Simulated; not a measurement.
# Na3F3O3Mo, a composed functional: a self-consistent calculation at fixed positions

Program: an electronic-structure code (development build), plane waves with its own PAW datasets. The cell is strained, with displaced atoms. It was generated, and needn't be a real material.

## Input

Lengths are in Å, energies in eV and positions fractional. Keys for the starting density, mixing and convergence are left out.

```yaml
crystal:
  lattice:
    - [0.002304, -3.308807, 4.785539]
    - [2.813298, -1.826288, -4.823566]
    - [6.030359, -0.012341, -0.005669]
  atoms:
    - { symbol: Na, position: [0.225241, 0.456588, 0.315504] }
    - { symbol: F, position: [0.822003, 0.951171, 0.701611] }
    - { symbol: F, position: [0.354067, 0.173332, 0.685196] }
    - { symbol: F, position: [0.139841, 0.486442, 0.694423] }
    - { symbol: O, position: [0.258327, 0.160995, 0.139096] }
    - { symbol: O, position: [0.68873, 0.948092, 0.152532] }
    - { symbol: O, position: [0.891298, 0.585112, 0.155904] }
    - { symbol: Mo, position: [0.006423, 0.995966, 0.010264] }
    - { symbol: Na, position: [0.746689, 0.4682, 0.800398] }
    - { symbol: Na, position: [0.508737, 0.016859, 0.477574] }
kpoints:
  mp_grid: { grid: [4, 4, 4], shift: [0.0, 0.5, 0.0] }
magnetization:
  spin_polarized: false
scf:
  occupations: { method: fermi_dirac, width: 0.0344 }
  lower_state_search: "off"
hamiltonian:
  pseudopotentials: { kind: paw }
  xc: { exchange: r2scan, correlation: pbesol }
basis:
  ecutwfc: 500
```

## Result

- Free energy: -13598.8037 eV per cell, -1359.8804 eV per atom (its zero depends on the PAW datasets)
- Energy extrapolated to zero smearing: -13598.8037 eV per cell
- Valence electrons: 80
- k-points at the start of the run: 32
- Spin: not polarised

Electrons near each atom are the smooth valence density's integral over a sphere (radii in Å: Na 1.40, F 0.96, O 0.95, Mo 1.40). The spheres may overlap, only waves up to 11 Å⁻¹ are summed, and the values aren't ionic charges.

| Atom | Electrons |
|---|---|
| Na 1 | 8.23 |
| F 2 | 6.75 |
| F 3 | 6.74 |
| F 4 | 6.74 |
| O 5 | 5.77 |
| O 6 | 5.66 |
| O 7 | 5.68 |
| Mo 8 | 13.44 |
| Na 9 | 8.24 |
| Na 10 | 8.29 |

Long-wave Fourier components of the smooth valence density, as its integral over the cell times exp(-iG·r), in electrons:

| h k l | d, Å | Re | Im |
|---|---|---|---|
| 0 0 1 | 5.019 | 5.19 | 3.53 |
| 0 1 1 | 4.809 | 8.37 | 0.83 |
| 1 -1 0 | 4.808 | 7.92 | 0.39 |
| 1 0 0 | 4.786 | 8.61 | -1.08 |
| 0 1 0 | 4.239 | 8.52 | -8.32 |
| 1 0 1 | 4.186 | 9.46 | 8.27 |
| 1 -1 -1 | 4.184 | 9.07 | -8.07 |
| 1 -1 1 | 3.032 | 20.7 | -7.12 |
| 1 0 -1 | 3.020 | 20.5 | 6.47 |
| 0 1 2 | 3.012 | 20.3 | -8.52 |
| 1 -2 -1 | 2.937 | 14.7 | -2.17 |
| 1 1 1 | 2.928 | 14.4 | -3.21 |
| 2 -1 0 | 2.909 | 15.7 | 0.44 |
| 0 1 -1 | 2.604 | -1.08 | 3.86 |

This state isn't known to be the ground state.
